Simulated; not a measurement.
# Zr4Co4Si4, r2SCAN: a self-consistent calculation at fixed positions

Program: an electronic-structure code (development build), plane waves with its own PAW datasets. The cell is a known structure type with other elements put in, at an estimated volume. It was generated, and needn't be a real material.

## Input

Lengths are in Å, energies in eV and positions fractional. Keys for the starting density, mixing and convergence are left out.

```yaml
crystal:
  lattice:
    - [6.121068, 0.0, 0.0]
    - [0.0, 3.697563, 0.0]
    - [0.0, 0.0, 7.048851]
  atoms:
    - { symbol: Zr, position: [0.025, 0.25, 0.82161] }
    - { symbol: Zr, position: [0.475, 0.75, 0.32161] }
    - { symbol: Zr, position: [0.525, 0.25, 0.67839] }
    - { symbol: Zr, position: [0.975, 0.75, 0.17839] }
    - { symbol: Co, position: [0.14461, 0.25, 0.4399] }
    - { symbol: Co, position: [0.35539, 0.75, 0.9399] }
    - { symbol: Co, position: [0.64461, 0.25, 0.0601] }
    - { symbol: Co, position: [0.85539, 0.75, 0.5601] }
    - { symbol: Si, position: [0.2666, 0.25, 0.1243] }
    - { symbol: Si, position: [0.2334, 0.75, 0.6243] }
    - { symbol: Si, position: [0.7666, 0.25, 0.3757] }
    - { symbol: Si, position: [0.7334, 0.75, 0.8757] }
kpoints:
  mp_grid: { grid: [3, 5, 3], shift: [0.0, 0.0, 0.0] }
magnetization:
  spin_polarized: false
scf:
  occupations: { method: cold, width: 0.0765 }
  lower_state_search: "off"
hamiltonian:
  pseudopotentials: { kind: paw }
  xc: r2scan
basis:
  ecutwfc: 500
```

## Result

- Free energy: -39870.5041 eV per cell, -3322.5420 eV per atom (its zero depends on the PAW datasets)
- Energy extrapolated to zero smearing: -39870.5035 eV per cell
- Valence electrons: 132
- k-points at the start of the run: 12
- Spin: not polarised

Electrons near each atom are the smooth valence density's integral over a sphere (radii in Å: Zr 1.40, Co 1.39, Si 1.40). The spheres may overlap, only waves up to 11 Å⁻¹ are summed, and the values aren't ionic charges.

| Atom | Electrons |
|---|---|
| Zr 1 | 10.35 |
| Zr 2 | 10.35 |
| Zr 3 | 10.35 |
| Zr 4 | 10.35 |
| Co 5 | 17.32 |
| Co 6 | 17.32 |
| Co 7 | 17.32 |
| Co 8 | 17.32 |
| Si 9 | 4.17 |
| Si 10 | 4.17 |
| Si 11 | 4.17 |
| Si 12 | 4.17 |

Long-wave Fourier components of the smooth valence density, as its integral over the cell times exp(-iG·r), in electrons:

| h k l | d, Å | Re | Im |
|---|---|---|---|
| 1 0 1 | 4.622 | -19.8 | 0.00 |
| 1 0 -1 | 4.622 | -19.8 | 0.00 |
| 0 0 2 | 3.524 | 22.2 | 0.00 |
| 0 1 1 | 3.274 | 0.13 | 0.00 |
| 0 1 -1 | 3.274 | -0.13 | 0.00 |
| 2 0 0 | 3.061 | 5.92 | 0.00 |
| 1 0 2 | 3.054 | 25.9 | 0.00 |
| 1 0 -2 | 3.054 | -25.9 | 0.00 |
| 1 1 1 | 2.887 | 32.0 | 0.00 |
| 1 1 -1 | 2.887 | 32.0 | 0.00 |
| 1 -1 1 | 2.887 | -32.0 | 0.00 |
| 1 -1 -1 | 2.887 | -32.0 | 0.00 |
| 2 0 1 | 2.807 | -10.9 | 0.00 |
| 2 0 -1 | 2.807 | 10.9 | 0.00 |

This state isn't known to be the ground state.
